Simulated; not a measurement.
# Se4Nd2Au2, PBE +U: a self-consistent calculation at fixed positions

Program: an electronic-structure code (development build), plane waves with its own PAW datasets. The cell is a known structure type with other elements put in, then strained and with its atoms displaced. It was generated, and needn't be a real material.

## Input

Lengths are in Å, energies in eV and positions fractional. Keys for the starting density, mixing and convergence are left out.

```yaml
crystal:
  lattice:
    - [4.545643, 0.006215, 0.158891]
    - [0.006215, 4.459466, -0.075179]
    - [0.340398, -0.161057, 9.336685]
  atoms:
    - { symbol: Se, position: [0.238211, 0.286347, 0.812727] }
    - { symbol: Se, position: [0.735987, 0.747337, 0.178683] }
    - { symbol: Nd, position: [0.7673, 0.750062, 0.759777] }
    - { symbol: Nd, position: [0.244932, 0.239708, 0.244246] }
    - { symbol: Se, position: [0.771472, 0.272109, 0.488669] }
    - { symbol: Se, position: [0.241385, 0.776004, 0.485214] }
    - { symbol: Au, position: [0.753355, 0.197437, 0.990227] }
    - { symbol: Au, position: [0.221881, 0.739577, 0.018294] }
kpoints:
  mp_grid: { grid: [4, 4, 2], shift: [0.0, 0.0, 0.0] }
magnetization:
  spin_polarized: true
scf:
  occupations: { method: fermi_dirac, width: 0.0439 }
hamiltonian:
  pseudopotentials: { kind: paw }
  xc: pbe
  hubbard:
    projectors: all-electron-ortho-atomic
    sites: [{ species: Nd, l: f, u_eff: 4.73 }]
basis:
  ecutwfc: 420
```

## Result

- Free energy: -62841.7726 eV per cell, -7855.2216 eV per atom (its zero depends on the PAW datasets)
- Energy extrapolated to zero smearing: -62841.7521 eV per cell
- Valence electrons: 130
- k-points at the start of the run: 20
- Spin: collinear
- Total spin moment of the cell: about 6.7 μB

Electrons near each atom are the smooth valence density's integral over a sphere (radii in Å: Se 1.40, Nd 1.40, Au 1.40). The spheres may overlap, only waves up to 11 Å⁻¹ are summed, and the values aren't ionic charges. The spin moments are the program's own, from other spheres that don't overlap.

| Atom | Electrons | Spin moment, μB |
|---|---|---|
| Se 1 | 14.98 | 0.03 |
| Se 2 | 15.01 | 0.03 |
| Nd 3 | 11.44 | 3.23 |
| Nd 4 | 11.42 | 3.10 |
| Se 5 | 14.83 | -0.01 |
| Se 6 | 14.82 | -0.01 |
| Au 7 | 17.91 | 0.03 |
| Au 8 | 17.92 | 0.01 |

Long-wave Fourier components of the smooth valence density, as its integral over the cell times exp(-iG·r), in electrons:

| h k l | d, Å | Re | Im |
|---|---|---|---|
| 0 0 1 | 9.315 | 19.0 | -3.14 |
| 0 0 2 | 4.657 | 19.6 | 2.36 |
| 1 0 0 | 4.537 | 6.65 | 0.04 |
| 0 1 0 | 4.457 | 1.64 | 1.06 |
| 1 0 1 | 4.199 | 2.98 | 3.40 |
| 0 1 -1 | 4.076 | -5.87 | 4.48 |
| 1 0 -1 | 3.969 | -2.66 | -0.89 |
| 0 1 1 | 3.968 | 10.5 | -1.00 |
| 1 0 2 | 3.372 | 15.4 | 2.79 |
| 0 1 -2 | 3.277 | -14.2 | 1.86 |
| 1 1 0 | 3.187 | 9.51 | 3.09 |
| 1 -1 0 | 3.172 | -10.2 | 3.53 |
| 0 1 2 | 3.167 | 23.8 | 0.10 |
| 1 0 -2 | 3.140 | -7.97 | 0.02 |

This state isn't known to be the ground state. An open f shell has many self-consistent states, and a run often ends in a higher one.
